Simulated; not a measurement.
# TbO4BrBi2, PBE: a self-consistent calculation at fixed positions

Program: an electronic-structure code (development build), plane waves with its own PAW datasets. The cell is strained, with displaced atoms. It was generated, and needn't be a real material.

## Input

Lengths are in Å, energies in eV and positions fractional. Keys for the starting density, mixing and convergence are left out.

```yaml
crystal:
  lattice:
    - [3.982282, 0.023066, -0.007073]
    - [0.023066, 3.997013, 0.018816]
    - [-0.016693, 0.044407, 9.547155]
  atoms:
    - { symbol: Tb, position: [0.005069, 0.976993, 0.996981] }
    - { symbol: O, position: [0.423384, 0.013686, 0.82832] }
    - { symbol: O, position: [0.985971, 0.47176, 0.823181] }
    - { symbol: O, position: [0.493856, 0.988266, 0.156645] }
    - { symbol: O, position: [0.928565, 0.605333, 0.174977] }
    - { symbol: Br, position: [0.952044, 0.98932, 0.479732] }
    - { symbol: Bi, position: [0.481812, 0.429797, 0.732946] }
    - { symbol: Bi, position: [0.499553, 0.447352, 0.314543] }
kpoints:
  mp_grid: { grid: [5, 5, 2], shift: [0.5, 0.0, 0.5] }
magnetization:
  spin_polarized: false
scf:
  occupations: { method: fermi_dirac }
  lower_state_search: "off"
hamiltonian:
  pseudopotentials: { kind: paw }
  xc: pbe
basis:
  ecutwfc: 420
```

## Result

- Free energy: -39786.6356 eV per cell, -4973.3295 eV per atom (its zero depends on the PAW datasets)
- Energy extrapolated to zero smearing: -39786.2311 eV per cell
- Valence electrons: 80
- k-points at the start of the run: 25
- Spin: not polarised

Electrons near each atom are the smooth valence density's integral over a sphere (radii in Å: Tb 1.40, O 0.95, Br 1.40, Bi 1.40). The spheres may overlap, only waves up to 11 Å⁻¹ are summed, and the values aren't ionic charges.

| Atom | Electrons |
|---|---|
| Tb 1 | 16.74 |
| O 2 | 5.76 |
| O 3 | 5.68 |
| O 4 | 5.52 |
| O 5 | 5.54 |
| Br 6 | 6.08 |
| Bi 7 | 13.04 |
| Bi 8 | 12.54 |

Long-wave Fourier components of the smooth valence density, as its integral over the cell times exp(-iG·r), in electrons:

| h k l | d, Å | Re | Im |
|---|---|---|---|
| 0 0 1 | 9.547 | 15.8 | 0.84 |
| 0 0 2 | 4.773 | -10.4 | 6.83 |
| 0 1 0 | 3.997 | 0.77 | -2.96 |
| 1 0 0 | 3.982 | -1.75 | -0.24 |
| 0 1 1 | 3.699 | 20.4 | 3.06 |
| 1 0 -1 | 3.680 | 9.18 | -1.28 |
| 0 1 -1 | 3.674 | 9.58 | 5.48 |
| 1 0 1 | 3.671 | 18.3 | -1.63 |
| 0 0 3 | 3.182 | 1.06 | -7.05 |
| 0 1 2 | 3.079 | 32.1 | 2.17 |
| 1 0 -2 | 3.063 | 24.0 | 2.98 |
| 1 0 2 | 3.052 | 29.0 | -0.44 |
| 0 1 -2 | 3.050 | 22.7 | 9.49 |
| 1 1 0 | 2.837 | 9.94 | 6.06 |

This state isn't known to be the ground state.
